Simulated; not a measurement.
# PbCs2Cl6, r2SCAN: a self-consistent calculation at fixed positions

Program: an electronic-structure code (development build), plane waves with its own PAW datasets. The cell is strained, with displaced atoms. It was generated, and needn't be a real material.

## Input

Lengths are in Å, energies in eV and positions fractional. Keys for the starting density, mixing and convergence are left out.

```yaml
crystal:
  lattice:
    - [0.009863, 5.268729, 5.252446]
    - [5.28162, -0.015427, 5.277736]
    - [5.251799, 5.264197, 0.014394]
  atoms:
    - { symbol: Pb, position: [0.01069, 0.984851, 0.97232] }
    - { symbol: Cs, position: [0.283824, 0.236007, 0.247954] }
    - { symbol: Cs, position: [0.677192, 0.761561, 0.815655] }
    - { symbol: Cl, position: [0.724104, 0.326707, 0.234219] }
    - { symbol: Cl, position: [0.239764, 0.667789, 0.265393] }
    - { symbol: Cl, position: [0.207, 0.77739, 0.743088] }
    - { symbol: Cl, position: [0.761882, 0.23359, 0.750473] }
    - { symbol: Cl, position: [0.267058, 0.211504, 0.782931] }
    - { symbol: Cl, position: [0.728678, 0.774182, 0.234341] }
kpoints:
  mp_grid: { grid: [3, 3, 3], shift: [0.0, 0.0, 0.0] }
magnetization:
  spin_polarized: false
scf:
  occupations: { method: fermi_dirac, width: 0.0878 }
  lower_state_search: "off"
hamiltonian:
  pseudopotentials: { kind: paw }
  xc: r2scan
basis:
  ecutwfc: 500
```

## Result

- Free energy: -29806.7062 eV per cell, -3311.8562 eV per atom (its zero depends on the PAW datasets)
- Energy extrapolated to zero smearing: -29806.7013 eV per cell
- Valence electrons: 74
- k-points at the start of the run: 14
- Spin: not polarised

Electrons near each atom are the smooth valence density's integral over a sphere (radii in Å: Pb 1.40, Cs 1.40, Cl 1.28). The spheres may overlap, only waves up to 11 Å⁻¹ are summed, and the values aren't ionic charges.

| Atom | Electrons |
|---|---|
| Pb 1 | 11.95 |
| Cs 2 | 6.69 |
| Cs 3 | 6.70 |
| Cl 4 | 6.13 |
| Cl 5 | 6.15 |
| Cl 6 | 6.28 |
| Cl 7 | 6.20 |
| Cl 8 | 6.17 |
| Cl 9 | 6.17 |

Long-wave Fourier components of the smooth valence density, as the integral over the cell of the density times exp(-iG·r), in electrons:

| h k l | d, Å | Re | Im |
|---|---|---|---|
| 0 1 0 | 6.106 | 10.7 | 0.99 |
| 1 1 1 | 6.082 | 11.4 | 2.89 |
| 1 0 0 | 6.067 | 7.15 | -1.04 |
| 0 0 1 | 6.060 | 15.6 | 1.20 |
| 1 0 1 | 5.274 | 9.27 | 5.47 |
| 0 1 1 | 5.262 | 10.3 | 10.7 |
| 1 1 0 | 5.258 | 9.40 | 0.16 |
| 1 2 1 | 3.733 | 6.94 | 9.14 |
| 1 -1 0 | 3.732 | 8.78 | -2.70 |
| 0 1 -1 | 3.727 | 8.69 | -6.35 |
| 2 1 1 | 3.720 | 8.10 | 0.86 |
| 1 1 2 | 3.718 | 7.46 | -1.47 |
| 1 0 -1 | 3.705 | 6.50 | -1.34 |
| 1 -1 1 | 3.186 | 10.4 | -1.05 |

This state isn't known to be the ground state.
